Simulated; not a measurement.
# Cu2Cr2S4, PBE: a self-consistent calculation at fixed positions

Program: an electronic-structure code (development build), plane waves with its own PAW datasets. The cell is a known structure type with other elements put in, then strained and with its atoms displaced. It was generated, and needn't be a real material.

## Input

Lengths are in Å, energies in eV and positions fractional. Keys for the starting density, mixing and convergence are left out.

```yaml
crystal:
  lattice:
    - [0.107826, 5.215893, -0.054054]
    - [5.150984, 0.107826, 0.069165]
    - [2.561687, 2.714782, -5.1764]
  atoms:
    - { symbol: Cu, position: [0.018693, 0.024207, 0.988895] }
    - { symbol: Cu, position: [0.77276, 0.244491, 0.462182] }
    - { symbol: Cr, position: [0.531509, 0.501386, 0.970445] }
    - { symbol: Cr, position: [0.23057, 0.773282, 0.503607] }
    - { symbol: S, position: [0.362857, 0.372305, 0.751386] }
    - { symbol: S, position: [0.65044, 0.075422, 0.243944] }
    - { symbol: S, position: [0.847329, 0.841267, 0.78323] }
    - { symbol: S, position: [0.174402, 0.624022, 0.22986] }
kpoints:
  mp_grid: { grid: [4, 4, 4], shift: [0.5, 0.0, 0.0] }
magnetization:
  spin_polarized: false
scf:
  occupations: { method: fermi_dirac }
  lower_state_search: "off"
hamiltonian:
  pseudopotentials: { kind: paw }
  xc: pbe
basis:
  ecutwfc: 420
```

## Result

- Free energy: -23615.0984 eV per cell, -2951.8873 eV per atom (its zero depends on the PAW datasets)
- Energy extrapolated to zero smearing: -23614.9463 eV per cell
- Valence electrons: 90
- k-points at the start of the run: 32
- Spin: not polarised

Electrons near each atom are the smooth valence density's integral over a sphere (radii in Å: Cu 1.40, Cr 1.40, S 1.32). The spheres may overlap, only waves up to 11 Å⁻¹ are summed, and the values aren't ionic charges.

| Atom | Electrons |
|---|---|
| Cu 1 | 19.20 |
| Cu 2 | 18.59 |
| Cr 3 | 13.95 |
| Cr 4 | 13.69 |
| S 5 | 5.60 |
| S 6 | 5.78 |
| S 7 | 5.79 |
| S 8 | 5.55 |

Long-wave Fourier components of the smooth valence density, as the integral over the cell of the density times exp(-iG·r), in electrons:

| h k l | d, Å | Re | Im |
|---|---|---|---|
| 0 0 1 | 5.182 | 1.96 | -0.43 |
| 1 0 1 | 4.697 | 5.78 | -5.30 |
| 0 1 0 | 4.660 | 7.32 | -6.15 |
| 1 0 0 | 4.617 | 8.17 | 5.35 |
| 0 1 1 | 4.560 | -0.33 | 0.88 |
| 1 1 1 | 3.741 | -0.23 | -5.86 |
| 1 -1 0 | 3.587 | 0.95 | 1.33 |
| 1 1 0 | 3.039 | 46.4 | 2.71 |
| 1 1 2 | 3.027 | 47.4 | -6.37 |
| 1 -1 1 | 2.997 | 49.5 | 14.8 |
| 1 0 2 | 2.908 | 0.77 | 3.60 |
| 0 1 -1 | 2.905 | 6.54 | 5.05 |
| 1 -1 -1 | 2.904 | 43.0 | -16.3 |
| 1 0 -1 | 2.851 | -0.40 | -3.44 |

This state isn't known to be the ground state. Spin polarisation was switched off, and a magnetic state may lie much lower.
